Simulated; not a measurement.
# F8Na2Au2, r2SCAN: a self-consistent calculation at fixed positions

Program: an electronic-structure code (development build), plane waves with its own PAW datasets. The cell is disordered. It was generated, and needn't be a real material.

## Input

Lengths are in Å, energies in eV and positions fractional. Keys for the starting density, mixing and convergence are left out.

```yaml
crystal:
  lattice:
    - [5.378729, -0.891754, 1.303832]
    - [0.088204, 5.104821, -0.454789]
    - [-0.392675, -0.226161, 6.490385]
  atoms:
    - { symbol: F, position: [0.653305, 0.315506, 0.099439] }
    - { symbol: F, position: [0.920487, 0.314112, 0.224661] }
    - { symbol: F, position: [0.7222, 0.875046, 0.73611] }
    - { symbol: F, position: [0.336844, 0.781942, 0.663608] }
    - { symbol: F, position: [0.404104, 0.492289, 0.479295] }
    - { symbol: F, position: [0.74031, 0.49613, 0.444023] }
    - { symbol: F, position: [0.074441, 0.548441, 0.454489] }
    - { symbol: F, position: [0.172211, 0.59131, 0.16905] }
    - { symbol: Na, position: [0.099211, 0.055733, 0.469132] }
    - { symbol: Na, position: [0.612884, 0.834135, 0.220299] }
    - { symbol: Au, position: [0.111109, 0.018291, 0.950857] }
    - { symbol: Au, position: [0.494403, 0.451806, 0.817416] }
kpoints:
  mp_grid: { grid: [4, 4, 3], shift: [0.5, 0.0, 0.0] }
magnetization:
  spin_polarized: false
scf:
  occupations: { method: fermi_dirac }
  lower_state_search: "off"
hamiltonian:
  pseudopotentials: { kind: paw }
  xc: r2scan
basis:
  ecutwfc: 500
```

## Result

- Free energy: -35764.4546 eV per cell, -2980.3712 eV per atom (its zero depends on the PAW datasets)
- Energy extrapolated to zero smearing: -35764.3194 eV per cell
- Valence electrons: 112
- k-points at the start of the run: 24
- Spin: not polarised

Electrons near each atom are the smooth valence density's integral over a sphere (radii in Å: F 0.96, Na 1.40, Au 1.40). The spheres may overlap, only waves up to 11 Å⁻¹ are summed, and the values aren't ionic charges.

| Atom | Electrons |
|---|---|
| F 1 | 6.56 |
| F 2 | 6.57 |
| F 3 | 6.60 |
| F 4 | 6.60 |
| F 5 | 6.56 |
| F 6 | 6.52 |
| F 7 | 6.53 |
| F 8 | 6.58 |
| Na 9 | 8.15 |
| Na 10 | 8.13 |
| Au 11 | 17.45 |
| Au 12 | 17.41 |

Long-wave Fourier components of the smooth valence density, as the integral over the cell of the density times exp(-iG·r), in electrons:

| h k l | d, Å | Re | Im |
|---|---|---|---|
| 0 0 1 | 6.370 | 3.05 | 2.09 |
| 1 0 0 | 5.457 | -2.78 | -6.95 |
| 0 1 0 | 5.033 | -11.7 | 1.60 |
| 1 0 1 | 4.524 | 6.66 | -15.9 |
| 0 1 -1 | 4.152 | 18.2 | -13.7 |
| 1 -1 0 | 3.997 | 17.7 | 0.41 |
| 1 0 -1 | 3.846 | -8.43 | 15.8 |
| 0 1 1 | 3.774 | 7.95 | -2.83 |
| 1 -1 1 | 3.733 | 14.2 | 15.8 |
| 1 1 0 | 3.461 | 25.7 | -10.6 |
| 0 0 2 | 3.185 | 1.52 | 6.55 |
| 1 -1 -1 | 3.120 | -1.04 | -27.4 |
| 1 1 1 | 3.088 | 5.09 | 14.2 |
| 1 1 -1 | 2.996 | 13.8 | -12.0 |

This state isn't known to be the ground state.
